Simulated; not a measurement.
# Br12H4, a composed functional: a self-consistent calculation at fixed positions

Program: an electronic-structure code (development build), plane waves with its own PAW datasets. The cell is a known structure type with other elements put in, at an estimated volume. It was generated, and needn't be a real material.

## Input

Lengths are in Å, energies in eV and positions fractional. Keys for the starting density, mixing and convergence are left out.

```yaml
crystal:
  lattice:
    - [7.476283, 0.0, 0.0]
    - [0.0, 8.928651, 0.0]
    - [0.0, 0.0, 6.12139]
  atoms:
    - { symbol: Br, position: [0.0564, 0.7483, 0.3489] }
    - { symbol: Br, position: [0.5564, 0.7483, 0.1511] }
    - { symbol: Br, position: [0.4436, 0.2483, 0.8489] }
    - { symbol: Br, position: [0.9436, 0.2483, 0.6511] }
    - { symbol: Br, position: [0.1747, 0.9351, 0.8546] }
    - { symbol: Br, position: [0.6747, 0.9351, 0.6454] }
    - { symbol: Br, position: [0.3253, 0.4351, 0.3546] }
    - { symbol: Br, position: [0.8253, 0.4351, 0.1454] }
    - { symbol: H, position: [0.9534, 0.75, 0.9772] }
    - { symbol: H, position: [0.4534, 0.75, 0.5228] }
    - { symbol: H, position: [0.5466, 0.25, 0.4772] }
    - { symbol: H, position: [0.0466, 0.25, 0.0228] }
    - { symbol: Br, position: [0.1766, 0.5652, 0.8545] }
    - { symbol: Br, position: [0.6766, 0.5652, 0.6455] }
    - { symbol: Br, position: [0.3234, 0.0652, 0.3545] }
    - { symbol: Br, position: [0.8234, 0.0652, 0.1455] }
kpoints:
  mp_grid: { grid: [3, 2, 3], shift: [0.0, 0.5, 0.5] }
magnetization:
  spin_polarized: false
scf:
  occupations: { method: fermi_dirac }
  lower_state_search: "off"
hamiltonian:
  pseudopotentials: { kind: paw }
  xc: { exchange: slater, correlation: lyp }
basis:
  ecutwfc: 420
```

## Result

- Free energy: -31896.0943 eV per cell, -1993.5059 eV per atom (its zero depends on the PAW datasets)
- Energy extrapolated to zero smearing: -31895.6825 eV per cell
- Valence electrons: 88
- k-points at the start of the run: 4
- Spin: not polarised

Electrons near each atom are the smooth valence density's integral over a sphere (radii in Å: Br 1.40, H 0.66). The spheres may overlap, only waves up to 11 Å⁻¹ are summed, and the values aren't ionic charges.

| Atom | Electrons |
|---|---|
| Br 1 | 5.72 |
| Br 2 | 5.72 |
| Br 3 | 5.72 |
| Br 4 | 5.72 |
| Br 5 | 5.71 |
| Br 6 | 5.71 |
| Br 7 | 5.71 |
| Br 8 | 5.71 |
| H 9 | 0.33 |
| H 10 | 0.33 |
| H 11 | 0.33 |
| H 12 | 0.33 |
| Br 13 | 5.71 |
| Br 14 | 5.71 |
| Br 15 | 5.71 |
| Br 16 | 5.71 |

Long-wave Fourier components of the smooth valence density, as its integral over the cell times exp(-iG·r), in electrons:

| h k l | d, Å | Re | Im |
|---|---|---|---|
| 0 1 1 | 5.049 | 3.37 | 0.17 |
| 0 1 -1 | 5.049 | -3.37 | -0.17 |
| 1 0 1 | 4.736 | 2.59 | 0.00 |
| 1 0 -1 | 4.736 | 2.59 | 0.00 |
| 0 2 0 | 4.464 | 4.12 | -0.44 |
| 1 1 1 | 4.184 | 3.43 | 0.00 |
| 1 1 -1 | 4.184 | 3.43 | 0.00 |
| 1 -1 1 | 4.184 | -3.43 | 0.00 |
| 1 -1 -1 | 4.184 | -3.43 | 0.00 |
| 2 0 0 | 3.738 | -4.47 | 0.00 |
| 2 1 0 | 3.448 | 16.7 | -0.09 |
| 2 -1 0 | 3.448 | -16.7 | -0.09 |
| 1 2 1 | 3.249 | 9.78 | 0.20 |
| 1 2 -1 | 3.249 | 9.78 | 0.20 |

This state isn't known to be the ground state.
